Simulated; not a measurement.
# O8Mg2Na4Si2, PBE: a self-consistent calculation at fixed positions

Program: an electronic-structure code (development build), plane waves with its own PAW datasets. The cell is a slab in vacuum. It was generated, and needn't be a real material.

## Input

Lengths are in Å, energies in eV and positions fractional. Keys for the starting density, mixing and convergence are left out.

```yaml
crystal:
  lattice:
    - [8.740447, 0.0, 0.0]
    - [-0.007026, -5.476634, 0.0]
    - [0.0, 0.0, 16.760509]
  atoms:
    - { symbol: O, position: [0.378507, 0.587241, 0.227469] }
    - { symbol: O, position: [0.869844, 0.374822, 0.231721] }
    - { symbol: O, position: [0.053309, 0.713303, 0.143647] }
    - { symbol: O, position: [0.559967, 0.285666, 0.144956] }
    - { symbol: Mg, position: [0.772189, 0.167896, 0.157302] }
    - { symbol: Mg, position: [0.287795, 0.810714, 0.154243] }
    - { symbol: O, position: [0.873189, 0.200024, 0.049079] }
    - { symbol: O, position: [0.374973, 0.769355, 0.04095] }
    - { symbol: O, position: [0.284402, 0.126898, 0.194046] }
    - { symbol: O, position: [0.79355, 0.826349, 0.190449] }
    - { symbol: Na, position: [0.461822, 0.188606, 0.032554] }
    - { symbol: Na, position: [0.964842, 0.803886, 0.031512] }
    - { symbol: Na, position: [0.597824, 0.649275, 0.093478] }
    - { symbol: Na, position: [0.10312, 0.316149, 0.10153] }
    - { symbol: Si, position: [0.910756, 0.675525, 0.214467] }
    - { symbol: Si, position: [0.412257, 0.330915, 0.22217] }
kpoints:
  mp_grid: { grid: [2, 4, 1], shift: [0.0, 0.0, 0.0] }
magnetization:
  spin_polarized: false
scf:
  occupations: { method: fermi_dirac }
  lower_state_search: "off"
hamiltonian:
  pseudopotentials: { kind: paw }
  xc: pbe
basis:
  ecutwfc: 420
```

## Result

- Free energy: -15609.3562 eV per cell, -975.5848 eV per atom (its zero depends on the PAW datasets)
- Energy extrapolated to zero smearing: -15609.3151 eV per cell
- Valence electrons: 112
- k-points at the start of the run: 6
- Spin: not polarised

Electrons near each atom are the smooth valence density's integral over a sphere (radii in Å: O 0.95, Mg 1.40, Na 1.40, Si 1.40). The spheres may overlap, only waves up to 11 Å⁻¹ are summed, and the values aren't ionic charges.

| Atom | Electrons |
|---|---|
| O 1 | 5.95 |
| O 2 | 5.71 |
| O 3 | 5.73 |
| O 4 | 5.70 |
| Mg 5 | 9.87 |
| Mg 6 | 9.84 |
| O 7 | 5.51 |
| O 8 | 5.50 |
| O 9 | 5.79 |
| O 10 | 6.03 |
| Na 11 | 8.33 |
| Na 12 | 8.38 |
| Na 13 | 8.42 |
| Na 14 | 8.35 |
| Si 15 | 6.71 |
| Si 16 | 6.25 |

Long-wave Fourier components of the smooth valence density, as its integral over the cell times exp(-iG·r), in electrons:

| h k l | d, Å | Re | Im |
|---|---|---|---|
| 0 0 1 | 16.761 | 68.9 | -73.3 |
| 1 0 0 | 8.740 | -0.88 | 0.26 |
| 0 0 2 | 8.380 | -4.63 | -71.0 |
| 1 0 1 | 7.750 | -0.28 | 0.22 |
| 1 0 -1 | 7.750 | -1.13 | -0.30 |
| 1 0 2 | 6.049 | -0.20 | -0.22 |
| 1 0 -2 | 6.049 | -0.79 | -0.60 |
| 0 0 3 | 5.587 | -28.0 | -21.4 |
| 0 1 0 | 5.477 | 0.52 | -0.13 |
| 0 1 1 | 5.206 | 3.76 | 4.19 |
| 0 1 -1 | 5.206 | 5.68 | -2.45 |
| 1 0 3 | 4.707 | -0.58 | -0.26 |
| 1 0 -3 | 4.707 | -0.71 | -0.35 |
| 1 -1 0 | 4.644 | -7.61 | -2.89 |

This state isn't known to be the ground state.
